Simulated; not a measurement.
# CuS, PBE: a self-consistent calculation at fixed positions

Program: an electronic-structure code (development build), plane waves with its own PAW datasets. The system is an isolated atom, molecule or cluster in a periodic box.

## Input

Lengths are in Å, energies in eV and positions fractional. Keys for the starting density, mixing and convergence are left out.

```yaml
crystal:
  lattice:
    - [7.646363, 0.0, 0.0]
    - [0.0, 9.296423, 0.0]
    - [0.0, 0.0, 10.576827]
  atoms:
    - { symbol: Cu, position: [0.78496, 0.607666, 0.281017] }
    - { symbol: S, position: [0.613291, 0.619287, 0.128471] }
kpoints:
  mp_grid: { grid: [1, 1, 1], shift: [0.0, 0.0, 0.0] }
magnetization:
  spin_polarized: false
scf:
  occupations: { method: fermi_dirac }
  lower_state_search: "off"
hamiltonian:
  pseudopotentials: { kind: paw }
  xc: pbe
basis:
  ecutwfc: 420
```

## Result

- Free energy: -7523.8855 eV per cell, -3761.9428 eV per atom (its zero depends on the PAW datasets)
- Energy extrapolated to zero smearing: -7523.7730 eV per cell
- Valence electrons: 25
- k-points at the start of the run: 1
- Spin: not polarised

Electrons near each atom are the smooth valence density's integral over a sphere (radii in Å: Cu 1.40, S 1.32). The spheres may overlap, only waves up to 11 Å⁻¹ are summed, and the values aren't ionic charges.

| Atom | Electrons |
|---|---|
| Cu 1 | 18.25 |
| S 2 | 5.10 |

Long-wave Fourier components of the smooth valence density, as its integral over the cell times exp(-iG·r), in electrons:

| h k l | d, Å | Re | Im |
|---|---|---|---|
| 0 0 1 | 10.577 | 0.58 | -22.2 |
| 0 1 0 | 9.296 | -18.3 | 15.2 |
| 1 0 0 | 7.646 | -0.33 | 21.1 |
| 0 1 1 | 6.983 | 13.5 | 16.7 |
| 0 1 -1 | 6.983 | -13.6 | -16.0 |
| 1 0 1 | 6.197 | 15.9 | -1.79 |
| 1 0 -1 | 6.197 | -22.5 | -0.07 |
| 1 1 0 | 5.905 | -13.0 | -15.8 |
| 1 -1 0 | 5.905 | 12.7 | -15.4 |
| 0 0 2 | 5.288 | -16.1 | 1.68 |
| 1 1 1 | 5.156 | -11.0 | 11.5 |
| 1 1 -1 | 5.156 | 16.6 | -13.7 |
| 1 -1 1 | 5.156 | -13.1 | -7.85 |
| 1 -1 -1 | 5.156 | 16.5 | 13.7 |

This state isn't known to be the ground state.
